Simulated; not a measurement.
# Ni2Th, a composed functional: a self-consistent calculation at fixed positions

Program: an electronic-structure code (development build), plane waves with its own PAW datasets. The cell matches entry 1522563 of the Crystallography Open Database, at 0.993 times its volume per atom.

## Input

Lengths are in Å, energies in eV and positions fractional. Keys for the starting density, mixing and convergence are left out.

```yaml
crystal:
  lattice:
    - [3.95015789, 0.0, 0.0]
    - [-1.97507895, 3.42093648, 0.0]
    - [0.0, 0.0, 3.82048099]
  atoms:
    - { symbol: Ni, position: [0.3333, 0.6667, 0.5] }
    - { symbol: Ni, position: [0.6666, 0.3333, 0.5] }
    - { symbol: Th, position: [0.0, 0.0, 0.0] }
kpoints:
  mp_grid: { grid: [5, 5, 5], shift: [0.0, 0.0, 0.0] }
magnetization:
  spin_polarized: false
scf:
  occupations: { method: fermi_dirac, width: 0.048 }
  lower_state_search: "off"
hamiltonian:
  pseudopotentials: { kind: paw }
  xc: { exchange: { rpw86: 0.66, slater: 0.34 }, correlation: pbe }
basis:
  ecutwfc: 420
```

## Result

- Free energy: -24789.4371 eV per cell, -8263.1457 eV per atom (its zero depends on the PAW datasets)
- Energy extrapolated to zero smearing: -24789.4198 eV per cell
- Valence electrons: 48
- k-points at the start of the run: 27
- Spin: not polarised

Electrons near each atom are the smooth valence density's integral over a sphere (radii in Å: Ni 1.38, Th 1.40). The spheres may overlap, only waves up to 11 Å⁻¹ are summed, and the values aren't ionic charges.

| Atom | Electrons |
|---|---|
| Ni 1 | 18.02 |
| Ni 2 | 18.02 |
| Th 3 | 8.57 |

Long-wave Fourier components of the smooth valence density, as its integral over the cell times exp(-iG·r), in electrons:

| h k l | d, Å | Re | Im |
|---|---|---|---|
| 0 0 1 | 3.821 | -24.3 | 0.00 |
| 1 0 0 | 3.421 | -9.58 | 0.00 |
| 1 -1 0 | 3.421 | -9.58 | 0.00 |
| 0 1 0 | 3.421 | -9.58 | 0.00 |
| 1 0 1 | 2.549 | 15.0 | 0.00 |
| 1 0 -1 | 2.549 | 15.0 | 0.00 |
| 1 -1 1 | 2.549 | 15.0 | 0.00 |
| 1 -1 -1 | 2.549 | 15.0 | 0.00 |
| 0 1 1 | 2.549 | 15.0 | 0.00 |
| 0 1 -1 | 2.549 | 15.0 | 0.00 |
| 2 -1 0 | 1.975 | 21.6 | 0.01 |
| 1 -2 0 | 1.975 | 21.6 | 0.01 |
| 1 1 0 | 1.975 | 21.6 | 0.01 |
| 0 0 2 | 1.910 | 20.7 | 0.00 |

This state isn't known to be the ground state.
